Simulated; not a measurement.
# Ge4Ca2Be4, r2SCAN: a self-consistent calculation at fixed positions

Program: an electronic-structure code (development build), plane waves with its own PAW datasets. The cell matches entry 7222659 of the Crystallography Open Database, at 0.977 times its volume per atom.

## Input

Lengths are in Å, energies in eV and positions fractional. Keys for the starting density, mixing and convergence are left out.

```yaml
crystal:
  lattice:
    - [3.988365, 0.0, 0.0]
    - [0.0, 3.988365, 0.0]
    - [0.0, 0.0, 9.841935]
  atoms:
    - { symbol: Ge, position: [0.25, 0.25, 0.368] }
    - { symbol: Ge, position: [0.75, 0.75, 0.632] }
    - { symbol: Ca, position: [0.25, 0.25, 0.749] }
    - { symbol: Ca, position: [0.75, 0.75, 0.251] }
    - { symbol: Be, position: [0.25, 0.25, 0.108] }
    - { symbol: Be, position: [0.75, 0.75, 0.892] }
    - { symbol: Ge, position: [0.75, 0.25, 0.0] }
    - { symbol: Ge, position: [0.25, 0.75, 0.0] }
    - { symbol: Be, position: [0.75, 0.25, 0.5] }
    - { symbol: Be, position: [0.25, 0.75, 0.5] }
kpoints:
  mp_grid: { grid: [5, 5, 2], shift: [0.5, 0.5, 0.0] }
magnetization:
  spin_polarized: false
scf:
  occupations: { method: fermi_dirac }
  lower_state_search: "off"
hamiltonian:
  pseudopotentials: { kind: paw }
  xc: r2scan
basis:
  ecutwfc: 500
```

## Result

- Free energy: -21230.7481 eV per cell, -2123.0748 eV per atom (its zero depends on the PAW datasets)
- Energy extrapolated to zero smearing: -21230.7167 eV per cell
- Valence electrons: 84
- k-points at the start of the run: 12
- Spin: not polarised

Electrons near each atom are the smooth valence density's integral over a sphere (radii in Å: Ge 1.40, Ca 1.40, Be 1.31). The spheres may overlap, only waves up to 11 Å⁻¹ are summed, and the values aren't ionic charges.

| Atom | Electrons |
|---|---|
| Ge 1 | 13.16 |
| Ge 2 | 13.16 |
| Ca 3 | 8.49 |
| Ca 4 | 8.49 |
| Be 5 | 2.19 |
| Be 6 | 2.19 |
| Ge 7 | 13.27 |
| Ge 8 | 13.27 |
| Be 9 | 1.87 |
| Be 10 | 1.87 |

Long-wave Fourier components of the smooth valence density, as its integral over the cell times exp(-iG·r), in electrons:

| h k l | d, Å | Re | Im |
|---|---|---|---|
| 0 0 1 | 9.842 | 7.79 | 0.00 |
| 0 0 2 | 4.921 | 9.47 | 0.00 |
| 0 1 1 | 3.696 | -4.12 | 0.00 |
| 0 1 -1 | 3.696 | 4.12 | 0.00 |
| 1 0 1 | 3.696 | -4.12 | 0.00 |
| 1 0 -1 | 3.696 | 4.12 | 0.00 |
| 0 0 3 | 3.281 | 34.8 | 0.00 |
| 0 1 2 | 3.099 | 18.3 | 0.00 |
| 0 1 -2 | 3.099 | -18.3 | 0.00 |
| 1 0 2 | 3.099 | 18.3 | 0.00 |
| 1 0 -2 | 3.099 | -18.3 | 0.00 |
| 1 1 0 | 2.820 | -10.5 | 0.00 |
| 1 -1 0 | 2.820 | 10.5 | 0.00 |
| 1 1 1 | 2.711 | 29.2 | 0.00 |

This state isn't known to be the ground state.
